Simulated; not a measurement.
# Zr2LuGe2, HSE06: a self-consistent calculation at fixed positions

Program: an electronic-structure code (development build), plane waves with its own PAW datasets. The cell is a known structure type with other elements put in, at an estimated volume. It was generated, and needn't be a real material.

## Input

Lengths are in Å, energies in eV and positions fractional. Keys for the starting density, mixing and convergence are left out.

```yaml
crystal:
  lattice:
    - [4.245937, 0.0, 0.0]
    - [-2.122968, 3.677094, 0.0]
    - [0.0, 0.0, 6.751652]
  atoms:
    - { symbol: Zr, position: [0.3333, 0.6667, 0.6415] }
    - { symbol: Zr, position: [0.6667, 0.3333, 0.3585] }
    - { symbol: Lu, position: [0.0, 0.0, 0.0] }
    - { symbol: Ge, position: [0.3333, 0.6667, 0.25137] }
    - { symbol: Ge, position: [0.6667, 0.3333, 0.74863] }
kpoints:
  mp_grid: { grid: [3, 3, 2], shift: [0, 0, 0] }
magnetization:
  spin_polarized: false
scf:
  occupations: { method: fermi_dirac }
hamiltonian:
  pseudopotentials: { kind: paw }
  xc: hse06
basis:
  ecutwfc: 420
```

## Result

The hybrid ran on the mesh above. Its free energy and density were then corrected to a 5×5×3 mesh, by adding the change that a PBE run showed between the two meshes.

- Free energy: -31697.7776 eV per cell, -6339.5555 eV per atom (its zero depends on the PAW datasets)
- Valence electrons: 77
- k-points at the start of the run: 8
- Spin: not polarised

Electrons near each atom are the smooth valence density's integral over a sphere (radii in Å: Zr 1.40, Lu 1.40, Ge 1.40). The spheres may overlap, only waves up to 11 Å⁻¹ are summed, and the values aren't ionic charges.

| Atom | Electrons |
|---|---|
| Zr 1 | 10.31 |
| Zr 2 | 10.31 |
| Lu 3 | 22.81 |
| Ge 4 | 13.52 |
| Ge 5 | 13.52 |

Long-wave Fourier components of the smooth valence density, as its integral over the cell times exp(-iG·r), in electrons:

| h k l | d, Å | Re | Im |
|---|---|---|---|
| 0 0 1 | 6.752 | 9.64 | 0.00 |
| 0 1 0 | 3.677 | 0.94 | 0.00 |
| 1 0 0 | 3.677 | 0.94 | 0.00 |
| 1 -1 0 | 3.677 | 0.92 | 0.00 |
| 0 0 2 | 3.376 | -5.25 | 0.00 |
| 0 1 1 | 3.229 | 31.0 | 0.00 |
| 0 1 -1 | 3.229 | 13.0 | 0.00 |
| 1 0 1 | 3.229 | 13.0 | 0.00 |
| 1 0 -1 | 3.229 | 31.0 | 0.00 |
| 1 -1 1 | 3.229 | 31.0 | 0.00 |
| 1 -1 -1 | 3.229 | 13.0 | 0.00 |
| 0 1 2 | 2.487 | 32.2 | 0.00 |
| 0 1 -2 | 2.487 | 17.2 | 0.00 |
| 1 0 2 | 2.487 | 17.2 | 0.00 |

This state isn't known to be the ground state.
